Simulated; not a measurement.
# Sc2Fe4, PBE: a self-consistent calculation at fixed positions

Program: an electronic-structure code (development build), plane waves with its own PAW datasets. The cell is strained, with displaced atoms. It was generated, and needn't be a real material.

## Input

Lengths are in Å, energies in eV and positions fractional. Keys for the starting density, mixing and convergence are left out.

```yaml
crystal:
  lattice:
    - [-0.123786, 3.58787, 3.467779]
    - [3.469306, -0.086023, 3.430016]
    - [3.495272, 3.576073, -0.111989]
  atoms:
    - { symbol: Sc, position: [0.01044, 0.002309, 0.989257] }
    - { symbol: Sc, position: [0.25716, 0.253398, 0.239436] }
    - { symbol: Fe, position: [0.620779, 0.630831, 0.618167], spin: 4.0 }
    - { symbol: Fe, position: [0.124297, 0.632572, 0.625995], spin: 4.0 }
    - { symbol: Fe, position: [0.621234, 0.631849, 0.125111], spin: -4.0 }
    - { symbol: Fe, position: [0.631441, 0.11765, 0.617058], spin: 4.0 }
kpoints:
  mp_grid: { grid: [4, 5, 4], shift: [0.0, 0.5, 0.5] }
magnetization:
  spin_polarized: true
scf:
  occupations: { method: fermi_dirac, width: 0.0239 }
hamiltonian:
  pseudopotentials: { kind: paw }
  xc: pbe
basis:
  ecutwfc: 420
```

## Result

- Free energy: -22194.9733 eV per cell, -3699.1622 eV per atom (its zero depends on the PAW datasets)
- Energy extrapolated to zero smearing: -22194.9677 eV per cell
- Valence electrons: 86
- k-points at the start of the run: 40
- Spin: collinear
- Total spin moment of the cell: about 5.9 μB

Electrons near each atom are the smooth valence density's integral over a sphere (radii in Å: Sc 1.40, Fe 1.40). The spheres may overlap, only waves up to 11 Å⁻¹ are summed, and the values aren't ionic charges. The spin moments are the program's own, from other spheres that don't overlap.

| Atom | Electrons | Spin moment, μB |
|---|---|---|
| Sc 1 | 9.61 | -0.43 |
| Sc 2 | 9.61 | -0.44 |
| Fe 3 | 15.85 | 1.86 |
| Fe 4 | 15.79 | 1.96 |
| Fe 5 | 15.79 | 1.87 |
| Fe 6 | 15.80 | 1.95 |

Long-wave Fourier components of the smooth valence density, as the integral over the cell of the density times exp(-iG·r), in electrons:

| h k l | d, Å | Re | Im |
|---|---|---|---|
| 1 0 0 | 4.174 | -11.2 | 10.2 |
| 0 0 1 | 4.157 | -11.1 | 10.5 |
| 0 1 0 | 4.112 | -9.33 | 12.3 |
| 1 1 1 | 3.983 | -11.1 | -10.4 |
| 1 0 1 | 3.623 | 0.73 | -0.11 |
| 0 1 1 | 3.541 | -1.25 | 0.01 |
| 1 1 0 | 3.502 | 0.09 | -0.10 |
| 1 -1 0 | 2.568 | 10.9 | 1.30 |
| 0 1 -1 | 2.546 | 10.7 | -1.70 |
| 1 0 -1 | 2.545 | 10.7 | -2.78 |
| 1 1 2 | 2.498 | 10.5 | 0.59 |
| 2 1 1 | 2.491 | 10.6 | -0.61 |
| 1 2 1 | 2.438 | 10.3 | -2.82 |
| 1 -1 1 | 2.195 | 17.5 | -17.6 |

This state isn't known to be the ground state.
